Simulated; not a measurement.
# Se8RbCr5, a composed functional: a self-consistent calculation at fixed positions

Program: an electronic-structure code (development build), plane waves with its own PAW datasets. The cell is a known structure type with other elements put in, at an estimated volume. It was generated, and needn't be a real material.

## Input

Lengths are in Å, energies in eV and positions fractional. Keys for the starting density, mixing and convergence are left out.

```yaml
crystal:
  lattice:
    - [0.0, 3.571461, 0.0]
    - [9.226101, -1.78573, 0.0]
    - [2.278058, 0.0, -8.658826]
  atoms:
    - { symbol: Se, position: [0.2391, 0.4782, 0.8451] }
    - { symbol: Se, position: [0.7609, 0.5218, 0.1549] }
    - { symbol: Rb, position: [0.5, 0.0, 0.5] }
    - { symbol: Se, position: [0.1695, 0.339, 0.5131] }
    - { symbol: Se, position: [0.8305, 0.661, 0.4869] }
    - { symbol: Se, position: [0.0869, 0.1738, 0.1724] }
    - { symbol: Se, position: [0.9131, 0.8262, 0.8276] }
    - { symbol: Se, position: [0.5752, 0.1504, 0.8438] }
    - { symbol: Se, position: [0.4248, 0.8496, 0.1562] }
    - { symbol: Cr, position: [0.2949, 0.5898, 0.3354] }
    - { symbol: Cr, position: [0.7051, 0.4102, 0.6646] }
    - { symbol: Cr, position: [0.3422, 0.6844, 0.9823] }
    - { symbol: Cr, position: [0.6578, 0.3156, 0.0177] }
    - { symbol: Cr, position: [0.0, 0.0, 0.0] }
kpoints:
  mp_grid: { grid: [5, 2, 2], shift: [0.0, 0.5, 0.0] }
magnetization:
  spin_polarized: false
scf:
  occupations: { method: fermi_dirac }
  lower_state_search: "off"
hamiltonian:
  pseudopotentials: { kind: paw }
  xc: { exchange: { b88: 0.44, slater: 0.56 }, correlation: lyp }
basis:
  ecutwfc: 420
```

## Result

- Free energy: -63116.3282 eV per cell, -4508.3092 eV per atom (its zero depends on the PAW datasets)
- Energy extrapolated to zero smearing: -63115.9297 eV per cell
- Valence electrons: 207
- k-points at the start of the run: 10
- Spin: not polarised

Electrons near each atom are the smooth valence density's integral over a sphere (radii in Å: Se 1.40, Rb 1.40, Cr 1.40). The spheres may overlap, only waves up to 11 Å⁻¹ are summed, and the values aren't ionic charges.

| Atom | Electrons |
|---|---|
| Se 1 | 15.14 |
| Se 2 | 15.14 |
| Rb 3 | 7.43 |
| Se 4 | 15.13 |
| Se 5 | 15.13 |
| Se 6 | 15.12 |
| Se 7 | 15.12 |
| Se 8 | 15.19 |
| Se 9 | 15.19 |
| Cr 10 | 13.48 |
| Cr 11 | 13.48 |
| Cr 12 | 13.52 |
| Cr 13 | 13.52 |
| Cr 14 | 13.54 |

Long-wave Fourier components of the smooth valence density, as its integral over the cell times exp(-iG·r), in electrons:

| h k l | d, Å | Re | Im |
|---|---|---|---|
| 0 1 0 | 8.922 | -26.2 | 0.00 |
| 0 0 1 | 8.659 | 35.9 | 0.00 |
| 0 1 1 | 7.196 | 32.7 | 0.00 |
| 0 1 -1 | 5.548 | 10.0 | 0.00 |
| 0 2 0 | 4.461 | 1.91 | 0.00 |
| 0 2 1 | 4.454 | -22.8 | 0.00 |
| 0 1 2 | 4.354 | -14.6 | 0.00 |
| 0 0 2 | 4.329 | 19.9 | 0.00 |
| 0 2 -1 | 3.610 | 19.7 | 0.00 |
| 0 2 2 | 3.598 | 11.4 | 0.00 |
| 0 1 -2 | 3.556 | 14.0 | 0.00 |
| 1 0 0 | 3.502 | 0.77 | 0.00 |
| 1 -1 0 | 3.502 | 0.77 | 0.00 |
| 1 -1 -1 | 3.304 | -19.1 | 0.00 |

This state isn't known to be the ground state.
